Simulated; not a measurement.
# Co2SrSe2, r2SCANh: a self-consistent calculation at fixed positions

Program: an electronic-structure code (development build), plane waves with its own PAW datasets. The cell is a known structure type with other elements put in, at an estimated volume. It was generated, and needn't be a real material.

## Input

Lengths are in Å, energies in eV and positions fractional. Keys for the starting density, mixing and convergence are left out.

```yaml
crystal:
  lattice:
    - [2.190743, 3.794474, 0.0]
    - [-2.190743, 3.794474, 0.0]
    - [0.0, 0.0, 7.512787]
  atoms:
    - { symbol: Co, position: [0.3333, 0.3334, 0.6311], spin: 3.0 }
    - { symbol: Co, position: [0.6667, 0.6666, 0.3689], spin: -3.0 }
    - { symbol: Sr, position: [0.0, 0.0, 0.0] }
    - { symbol: Se, position: [0.3333, 0.3334, 0.2688] }
    - { symbol: Se, position: [0.6667, 0.6666, 0.7312] }
kpoints:
  mp_grid: { grid: [3, 3, 1], shift: [0, 0, 0] }
magnetization:
  spin_polarized: true
scf:
  occupations: { method: fermi_dirac }
hamiltonian:
  pseudopotentials: { kind: paw }
  xc: r2scanh
basis:
  ecutwfc: 500
```

## Result

The hybrid ran on the mesh above. Its free energy and density were then corrected to a 5×5×3 mesh, by adding the change that an r2SCAN run showed between the two meshes.

- Free energy: -24775.6216 eV per cell, -4955.1243 eV per atom (its zero depends on the PAW datasets)
- Valence electrons: 76
- k-points at the start of the run: 4
- Spin: collinear
- Total spin moment of the cell: about 0.0 μB

Electrons near each atom are the smooth valence density's integral over a sphere (radii in Å: Co 1.39, Sr 1.40, Se 1.40). The spheres may overlap, only waves up to 11 Å⁻¹ are summed, and the values aren't ionic charges. The spin moments are the program's own, from other spheres that don't overlap.

| Atom | Electrons | Spin moment, μB |
|---|---|---|
| Co 1 | 16.13 | 1.97 |
| Co 2 | 16.13 | -1.97 |
| Sr 3 | 8.01 | 0.00 |
| Se 4 | 15.12 | -0.01 |
| Se 5 | 15.12 | 0.01 |

Long-wave Fourier components of the smooth valence density, as its integral over the cell times exp(-iG·r), in electrons:

| h k l | d, Å | Re | Im |
|---|---|---|---|
| 0 0 1 | 7.513 | -16.9 | 0.00 |
| 0 1 0 | 3.795 | -20.6 | 0.00 |
| 1 0 0 | 3.795 | -20.6 | 0.00 |
| 1 1 0 | 3.795 | -20.6 | 0.00 |
| 0 0 2 | 3.756 | -20.6 | 0.00 |
| 0 1 1 | 3.387 | 12.4 | 0.00 |
| 0 1 -1 | 3.387 | 18.9 | 0.00 |
| 1 0 1 | 3.387 | 12.4 | 0.00 |
| 1 0 -1 | 3.387 | 18.9 | 0.00 |
| 1 1 1 | 3.387 | 18.9 | 0.00 |
| 1 1 -1 | 3.387 | 12.4 | 0.00 |
| 0 1 2 | 2.670 | -1.72 | 0.00 |
| 0 1 -2 | 2.670 | 31.1 | 0.00 |
| 1 0 2 | 2.670 | -1.74 | 0.00 |

This state isn't known to be the ground state.
